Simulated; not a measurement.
# K2ErP6, a composed functional: a self-consistent calculation at fixed positions

Program: an electronic-structure code (development build), plane waves with its own PAW datasets. The cell is a known structure type with other elements put in, at an estimated volume. It was generated, and needn't be a real material.

## Input

Lengths are in Å, energies in eV and positions fractional. Keys for the starting density, mixing and convergence are left out.

```yaml
crystal:
  lattice:
    - [3.562265, 6.170022, 0.0]
    - [-3.562265, 6.170022, 0.0]
    - [0.0, 0.0, 4.076099]
  atoms:
    - { symbol: K, position: [0.3333, 0.3334, 0.5] }
    - { symbol: K, position: [0.6667, 0.6666, 0.5] }
    - { symbol: Er, position: [0.0, 0.0, 0.0] }
    - { symbol: P, position: [0.233, 0.767, 0.5] }
    - { symbol: P, position: [0.767, 0.0, 0.5] }
    - { symbol: P, position: [0.0, 0.233, 0.5] }
    - { symbol: P, position: [0.662, 0.338, 0.0] }
    - { symbol: P, position: [0.338, 0.0, 0.0] }
    - { symbol: P, position: [0.0, 0.662, 0.0] }
kpoints:
  mp_grid: { grid: [3, 3, 5], shift: [0.0, 0.0, 0.0] }
magnetization:
  spin_polarized: false
scf:
  occupations: { method: fermi_dirac, width: 0.0674 }
  lower_state_search: standard
hamiltonian:
  pseudopotentials: { kind: paw }
  xc: { exchange: r2scan, correlation: pbe }
basis:
  ecutwfc: 500
```

## Result

- Free energy: -19730.0471 eV per cell, -2192.2275 eV per atom (its zero depends on the PAW datasets)
- Energy extrapolated to zero smearing: -19729.9890 eV per cell
- Valence electrons: 70
- k-points at the start of the run: 12
- Spin: not polarised

Electrons near each atom are the smooth valence density's integral over a sphere (radii in Å: K 1.40, Er 1.40, P 1.39). The spheres may overlap, only waves up to 11 Å⁻¹ are summed, and the values aren't ionic charges.

| Atom | Electrons |
|---|---|
| K 1 | 8.02 |
| K 2 | 8.02 |
| Er 3 | 20.82 |
| P 4 | 4.30 |
| P 5 | 4.30 |
| P 6 | 4.30 |
| P 7 | 4.34 |
| P 8 | 4.34 |
| P 9 | 4.34 |

Long-wave Fourier components of the smooth valence density, as its integral over the cell times exp(-iG·r), in electrons:

| h k l | d, Å | Re | Im |
|---|---|---|---|
| 0 1 0 | 6.170 | 16.5 | 0.00 |
| 1 1 0 | 6.170 | 16.5 | 0.00 |
| 1 0 0 | 6.170 | 16.5 | 0.00 |
| 0 0 1 | 4.076 | 4.92 | 0.00 |
| 1 2 0 | 3.562 | 22.3 | -1.91 |
| 1 -1 0 | 3.562 | 22.3 | -1.91 |
| 2 1 0 | 3.562 | 22.3 | 1.91 |
| 0 1 1 | 3.401 | 18.6 | 0.00 |
| 0 1 -1 | 3.401 | 18.6 | 0.00 |
| 1 1 1 | 3.401 | 18.6 | 0.00 |
| 1 1 -1 | 3.401 | 18.6 | 0.00 |
| 1 0 1 | 3.401 | 18.6 | 0.00 |
| 1 0 -1 | 3.401 | 18.6 | 0.00 |
| 0 2 0 | 3.085 | 8.25 | 0.00 |

This state isn't known to be the ground state.
